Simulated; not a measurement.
# Se8P2Ag5, a composed functional: a self-consistent calculation at fixed positions

Program: an electronic-structure code (development build), plane waves with its own PAW datasets. The cell is a crystal's, with a point defect. It was generated, and needn't be a real material.

## Input

Lengths are in Å, energies in eV and positions fractional. Keys for the starting density, mixing and convergence are left out.

```yaml
crystal:
  lattice:
    - [7.541613, 0.093458, 0.021684]
    - [0.08095, 6.618876, 0.0079]
    - [0.01799, 0.007566, 6.362817]
  atoms:
    - { symbol: Se, position: [0.501675, 0.354904, 0.123882] }
    - { symbol: Se, position: [0.004741, 0.637916, 0.640798] }
    - { symbol: Se, position: [0.263023, 0.116755, 0.619189] }
    - { symbol: Se, position: [0.248618, 0.852105, 0.145893] }
    - { symbol: Se, position: [0.753667, 0.113002, 0.631834] }
    - { symbol: Se, position: [0.748586, 0.892556, 0.1396] }
    - { symbol: P, position: [0.506331, 0.664385, 0.982876] }
    - { symbol: P, position: [0.02185, 0.336895, 0.502523] }
    - { symbol: Ag, position: [0.511296, 0.329824, 0.49051] }
    - { symbol: Ag, position: [0.997939, 0.64723, 0.981823] }
    - { symbol: Se, position: [0.50341, 0.674139, 0.647267] }
    - { symbol: Se, position: [0.984522, 0.327754, 0.149531] }
    - { symbol: Ag, position: [0.248383, 0.828355, 0.471378] }
    - { symbol: Ag, position: [0.765706, 0.157379, 0.966231] }
    - { symbol: Ag, position: [0.76718, 0.799957, 0.47204] }
kpoints:
  mp_grid: { grid: [3, 3, 3], shift: [0.0, 0.5, 0.0] }
magnetization:
  spin_polarized: false
scf:
  occupations: { method: methfessel_paxton, width: 0.0601 }
  lower_state_search: "off"
hamiltonian:
  pseudopotentials: { kind: paw }
  xc:
    exchange: { pbe: { weight: 1.0, kappa: 1.284, mu: 0.1291 } }
    correlation: pbe
basis:
  ecutwfc: 420
```

## Result

- Free energy: -82453.1288 eV per cell, -5496.8753 eV per atom (its zero depends on the PAW datasets)
- Energy extrapolated to zero smearing: -82453.1279 eV per cell
- Valence electrons: 233
- k-points at the start of the run: 14
- Spin: not polarised

Electrons near each atom are the smooth valence density's integral over a sphere (radii in Å: Se 1.40, P 1.39, Ag 1.40). The spheres may overlap, only waves up to 11 Å⁻¹ are summed, and the values aren't ionic charges.

| Atom | Electrons |
|---|---|
| Se 1 | 15.20 |
| Se 2 | 15.68 |
| Se 3 | 15.35 |
| Se 4 | 15.42 |
| Se 5 | 15.50 |
| Se 6 | 15.71 |
| P 7 | 4.72 |
| P 8 | 4.64 |
| Ag 9 | 18.35 |
| Ag 10 | 18.49 |
| Se 11 | 15.42 |
| Se 12 | 15.28 |
| Ag 13 | 18.97 |
| Ag 14 | 18.97 |
| Ag 15 | 18.70 |

Long-wave Fourier components of the smooth valence density, as its integral over the cell times exp(-iG·r), in electrons:

| h k l | d, Å | Re | Im |
|---|---|---|---|
| 1 0 0 | 7.540 | 2.86 | 20.0 |
| 0 1 0 | 6.617 | 10.3 | 16.9 |
| 0 0 1 | 6.363 | -18.3 | -2.33 |
| 1 1 0 | 5.035 | 14.5 | 27.3 |
| 1 -1 0 | 4.914 | -17.7 | -11.7 |
| 1 0 1 | 4.876 | 20.3 | 17.5 |
| 1 0 -1 | 4.849 | 26.8 | 17.0 |
| 0 1 1 | 4.592 | -9.82 | -15.4 |
| 0 1 -1 | 4.581 | -6.95 | -11.3 |
| 1 1 1 | 3.959 | 3.08 | 5.03 |
| 1 1 -1 | 3.938 | 7.92 | 12.6 |
| 1 -1 1 | 3.893 | -24.6 | 11.2 |
| 1 -1 -1 | 3.885 | -21.8 | 19.0 |
| 2 0 0 | 3.770 | -9.44 | 6.10 |

This state isn't known to be the ground state.
